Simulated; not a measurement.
# Sc3B6, r2SCAN: a self-consistent calculation at fixed positions

Program: an electronic-structure code (development build), plane waves with its own PAW datasets. The cell is a slab in vacuum. It was generated, and needn't be a real material.

## Input

Lengths are in Å, energies in eV and positions fractional. Keys for the starting density, mixing and convergence are left out.

```yaml
crystal:
  lattice:
    - [3.269129, 0.0, 0.0]
    - [0.077762, -3.503377, 0.0]
    - [0.0, 0.0, 24.08368099]
  atoms:
    - { symbol: Sc, position: [0.07739, 0.006212, 0.35293608] }
    - { symbol: Sc, position: [0.557597, 0.002625, 0.46264389] }
    - { symbol: Sc, position: [0.053323, 0.998926, 0.57183502] }
    - { symbol: B, position: [0.5742, 0.504145, 0.3908149] }
    - { symbol: B, position: [0.051302, 0.495016, 0.49668054] }
    - { symbol: B, position: [0.547789, 0.502184, 0.61159488] }
    - { symbol: B, position: [0.082263, 0.492547, 0.42599831] }
    - { symbol: B, position: [0.553057, 0.493936, 0.53515117] }
    - { symbol: B, position: [0.044643, 0.499266, 0.64706392] }
kpoints:
  mp_grid: { grid: [6, 5, 1], shift: [0.5, 0.0, 0.0] }
magnetization:
  spin_polarized: false
scf:
  occupations: { method: fermi_dirac }
  lower_state_search: "off"
hamiltonian:
  pseudopotentials: { kind: paw }
  xc: r2scan
efield:
  axis: 3
  dipole_correction: true
  amplitude: -0.138
basis:
  ecutwfc: 500
```

## Result

- Free energy: -7363.5662 eV per cell, -818.1740 eV per atom (its zero depends on the PAW datasets)
- Energy extrapolated to zero smearing: -7363.5167 eV per cell
- Valence electrons: 51
- k-points at the start of the run: 15
- Spin: not polarised

Electrons near each atom are the smooth valence density's integral over a sphere (radii in Å: Sc 1.40, B 1.15). The spheres may overlap, only waves up to 11 Å⁻¹ are summed, and the values aren't ionic charges.

| Atom | Electrons |
|---|---|
| Sc 1 | 9.56 |
| Sc 2 | 9.93 |
| Sc 3 | 9.79 |
| B 4 | 2.95 |
| B 5 | 3.20 |
| B 6 | 2.96 |
| B 7 | 3.24 |
| B 8 | 3.08 |
| B 9 | 2.52 |

Long-wave Fourier components of the smooth valence density, as its integral over the cell times exp(-iG·r), in electrons:

| h k l | d, Å | Re | Im |
|---|---|---|---|
| 0 0 1 | 24.084 | -41.8 | -4.77 |
| 0 0 2 | 12.042 | 20.5 | 5.08 |
| 0 0 3 | 8.028 | -0.66 | -0.72 |
| 0 0 4 | 6.021 | -8.05 | -4.21 |
| 0 0 5 | 4.817 | 5.82 | 5.09 |
| 0 0 6 | 4.014 | -0.13 | -0.63 |
| 0 1 0 | 3.503 | 11.1 | -0.50 |
| 0 1 1 | 3.467 | -9.34 | -4.43 |
| 0 1 -1 | 3.467 | -8.80 | 5.21 |
| 0 0 7 | 3.441 | -1.73 | -6.37 |
| 0 1 2 | 3.364 | 4.78 | 4.86 |
| 0 1 -2 | 3.364 | 4.05 | -5.17 |
| 1 0 0 | 3.268 | 5.59 | -2.85 |
| 1 0 1 | 3.239 | -3.86 | 1.21 |

This state isn't known to be the ground state.
